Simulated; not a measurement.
# Co2SmP2, a composed functional: a self-consistent calculation at fixed positions

Program: an electronic-structure code (development build), plane waves with its own PAW datasets. The cell is a known structure type with other elements put in, then strained and with its atoms displaced. It was generated, and needn't be a real material.

## Input

Lengths are in Å, energies in eV and positions fractional. Keys for the starting density, mixing and convergence are left out.

```yaml
crystal:
  lattice:
    - [-0.01243, 3.795728, -0.002331]
    - [3.840719, -0.01243, 0.033616]
    - [1.873816, 1.894445, -4.684131]
  atoms:
    - { symbol: Co, position: [0.73538, 0.193121, 0.539236] }
    - { symbol: Co, position: [0.162009, 0.711089, 0.522598] }
    - { symbol: Sm, position: [0.025906, 0.060465, 0.995549] }
    - { symbol: P, position: [0.364288, 0.460263, 0.200918] }
    - { symbol: P, position: [0.658463, 0.603552, 0.696518] }
kpoints:
  mp_grid: { grid: [5, 5, 4], shift: [0.5, 0.5, 0.0] }
magnetization:
  spin_polarized: false
scf:
  occupations: { method: fermi_dirac }
  lower_state_search: "off"
hamiltonian:
  pseudopotentials: { kind: paw }
  xc: { exchange: b88, correlation: lyp }
basis:
  ecutwfc: 420
```

## Result

- Free energy: -20050.0296 eV per cell, -4010.0059 eV per atom (its zero depends on the PAW datasets)
- Energy extrapolated to zero smearing: -20049.7322 eV per cell
- Valence electrons: 60
- k-points at the start of the run: 51
- Spin: not polarised

Electrons near each atom are the smooth valence density's integral over a sphere (radii in Å: Co 1.39, Sm 1.40, P 1.39). The spheres may overlap, only waves up to 11 Å⁻¹ are summed, and the values aren't ionic charges.

| Atom | Electrons |
|---|---|
| Co 1 | 17.50 |
| Co 2 | 17.79 |
| Sm 3 | 13.95 |
| P 4 | 4.99 |
| P 5 | 6.67 |

Long-wave Fourier components of the smooth valence density, as its integral over the cell times exp(-iG·r), in electrons:

| h k l | d, Å | Re | Im |
|---|---|---|---|
| 0 0 1 | 4.699 | -17.2 | 6.09 |
| 0 1 0 | 3.577 | 6.52 | -2.45 |
| 0 1 1 | 3.534 | 7.31 | -3.76 |
| 1 0 1 | 3.521 | -1.40 | -3.31 |
| 1 0 0 | 3.518 | 13.0 | 0.54 |
| 1 -1 0 | 2.708 | -12.9 | 1.46 |
| 1 1 1 | 2.691 | -11.7 | -13.4 |
| 0 1 -1 | 2.448 | 4.98 | -4.39 |
| 1 0 2 | 2.417 | 15.1 | -0.56 |
| 1 0 -1 | 2.415 | 4.66 | -3.94 |
| 0 1 2 | 2.407 | 6.95 | -1.19 |
| 1 -1 1 | 2.360 | 27.4 | -1.58 |
| 0 0 2 | 2.350 | 25.0 | -9.15 |
| 1 1 0 | 2.347 | 23.2 | 9.20 |

This state isn't known to be the ground state.
